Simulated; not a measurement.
# La2S3Rb2, a composed functional: a self-consistent calculation at fixed positions

Program: an electronic-structure code (development build), plane waves with its own PAW datasets. The cell is a crystal's, with a point defect. It was generated, and needn't be a real material.

## Input

Lengths are in Å, energies in eV and positions fractional. Keys for the starting density, mixing and convergence are left out.

```yaml
crystal:
  lattice:
    - [6.567428, 3.744095, -0.012089]
    - [-2.18267, 3.732884, 0.018978]
    - [-2.213543, 1.265458, 7.721172]
  atoms:
    - { symbol: La, position: [0.252412, 0.310324, 0.485566] }
    - { symbol: La, position: [0.763619, 0.693945, 0.481425] }
    - { symbol: S, position: [0.077763, 0.661447, 0.681765] }
    - { symbol: S, position: [0.384255, 0.867916, 0.289482] }
    - { symbol: S, position: [0.847064, 0.346466, 0.299083] }
    - { symbol: Rb, position: [0.012424, 0.010916, 0.990885] }
    - { symbol: Rb, position: [0.491161, 0.488216, 0.00333] }
kpoints:
  mp_grid: { grid: [3, 4, 3], shift: [0.5, 0.0, 0.5] }
magnetization:
  spin_polarized: false
scf:
  occupations: { method: fermi_dirac }
  lower_state_search: "off"
hamiltonian:
  pseudopotentials: { kind: paw }
  xc: { exchange: r2scan, correlation: pbesol }
total_charge: 1
basis:
  ecutwfc: 500
```

## Result

- Free energy: -21863.5467 eV per cell, -3123.3638 eV per atom (its zero depends on the PAW datasets)
- Energy extrapolated to zero smearing: -21863.5027 eV per cell
- Valence electrons: 57
- k-points at the start of the run: 19
- Spin: not polarised

Electrons near each atom are the smooth valence density's integral over a sphere (radii in Å: La 1.40, S 1.32, Rb 1.40). The spheres may overlap, only waves up to 11 Å⁻¹ are summed, and the values aren't ionic charges.

| Atom | Electrons |
|---|---|
| La 1 | 8.02 |
| La 2 | 8.20 |
| S 3 | 5.39 |
| S 4 | 5.36 |
| S 5 | 5.43 |
| Rb 6 | 7.46 |
| Rb 7 | 7.46 |

Long-wave Fourier components of the smooth valence density, as its integral over the cell times exp(-iG·r), in electrons:

| h k l | d, Å | Re | Im |
|---|---|---|---|
| 0 0 1 | 7.709 | -7.86 | -7.14 |
| 1 0 0 | 7.457 | 4.46 | -2.73 |
| 1 0 -1 | 5.863 | -5.46 | -5.84 |
| 1 0 1 | 4.967 | 0.63 | 4.69 |
| 0 1 1 | 4.173 | 2.03 | -3.68 |
| 0 1 0 | 4.154 | -6.12 | 2.51 |
| 0 0 2 | 3.855 | 12.7 | 3.86 |
| 2 0 0 | 3.728 | 1.16 | 4.91 |
| 1 -1 -1 | 3.727 | 2.20 | -2.41 |
| 1 1 0 | 3.684 | 1.38 | -2.87 |
| 1 0 -2 | 3.680 | 1.12 | 1.67 |
| 2 0 -1 | 3.596 | 10.2 | -5.85 |
| 1 -1 0 | 3.575 | 9.50 | -1.91 |
| 1 1 1 | 3.561 | 9.67 | -0.45 |

This state isn't known to be the ground state.
